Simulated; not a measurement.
# Pt4Tl8, r2SCAN: a self-consistent calculation at fixed positions

Program: an electronic-structure code (development build), plane waves with its own PAW datasets. The cell is disordered. It was generated, and needn't be a real material.

## Input

Lengths are in Å, energies in eV and positions fractional. Keys for the starting density, mixing and convergence are left out.

```yaml
crystal:
  lattice:
    - [6.032267, -0.159915, -0.712445]
    - [0.043573, 8.176675, -0.080911]
    - [-1.518678, -1.124442, 6.002123]
  atoms:
    - { symbol: Pt, position: [0.649572, 0.278395, 0.784857] }
    - { symbol: Pt, position: [0.930447, 0.594869, 0.797397] }
    - { symbol: Pt, position: [0.477493, 0.447101, 0.354656] }
    - { symbol: Pt, position: [0.347553, 0.681266, 0.676564] }
    - { symbol: Tl, position: [0.281851, 0.986677, 0.498299] }
    - { symbol: Tl, position: [0.853382, 0.93317, 0.983351] }
    - { symbol: Tl, position: [0.80276, 0.001328, 0.522801] }
    - { symbol: Tl, position: [0.931093, 0.673772, 0.267851] }
    - { symbol: Tl, position: [0.434677, 0.74912, 0.1701] }
    - { symbol: Tl, position: [0.164872, 0.289967, 0.764461] }
    - { symbol: Tl, position: [0.891229, 0.313925, 0.281021] }
    - { symbol: Tl, position: [0.428772, 0.100756, 0.115403] }
kpoints:
  mp_grid: { grid: [3, 3, 3], shift: [0.0, 0.0, 0.0] }
magnetization:
  spin_polarized: false
scf:
  occupations: { method: tetrahedron }
  lower_state_search: "off"
hamiltonian:
  pseudopotentials: { kind: paw }
  xc: r2scan
basis:
  ecutwfc: 500
```

## Result

- Free energy: -141811.2372 eV per cell, -11817.6031 eV per atom (its zero depends on the PAW datasets)
- Valence electrons: 176
- k-points at the start of the run: 14
- Spin: not polarised

Electrons near each atom are the smooth valence density's integral over a sphere (radii in Å: Pt 1.40, Tl 1.40). The spheres may overlap, only waves up to 11 Å⁻¹ are summed, and the values aren't ionic charges.

| Atom | Electrons |
|---|---|
| Pt 1 | 16.80 |
| Pt 2 | 16.75 |
| Pt 3 | 16.78 |
| Pt 4 | 16.77 |
| Tl 5 | 11.41 |
| Tl 6 | 11.32 |
| Tl 7 | 11.43 |
| Tl 8 | 11.35 |
| Tl 9 | 11.36 |
| Tl 10 | 11.32 |
| Tl 11 | 11.33 |
| Tl 12 | 11.37 |

Long-wave Fourier components of the smooth valence density, as its integral over the cell times exp(-iG·r), in electrons:

| h k l | d, Å | Re | Im |
|---|---|---|---|
| 0 1 0 | 7.995 | -9.13 | 1.37 |
| 0 0 1 | 5.771 | -8.30 | 7.44 |
| 1 0 0 | 5.675 | -7.71 | 5.48 |
| 0 1 -1 | 5.228 | -0.92 | 5.77 |
| 1 0 -1 | 5.046 | 4.62 | -0.04 |
| 1 -1 0 | 4.845 | -12.4 | -6.65 |
| 1 1 -1 | 4.475 | -10.7 | 6.08 |
| 1 1 0 | 4.437 | 10.2 | 8.27 |
| 0 1 1 | 4.274 | 7.01 | -5.73 |
| 1 -1 -1 | 4.086 | -1.80 | 5.04 |
| 0 2 0 | 3.997 | -7.57 | -6.95 |
| 0 2 -1 | 3.665 | -26.8 | 8.02 |
| 1 0 1 | 3.474 | 6.73 | 19.6 |
| 1 -1 1 | 3.423 | -6.25 | -15.6 |

This state isn't known to be the ground state.
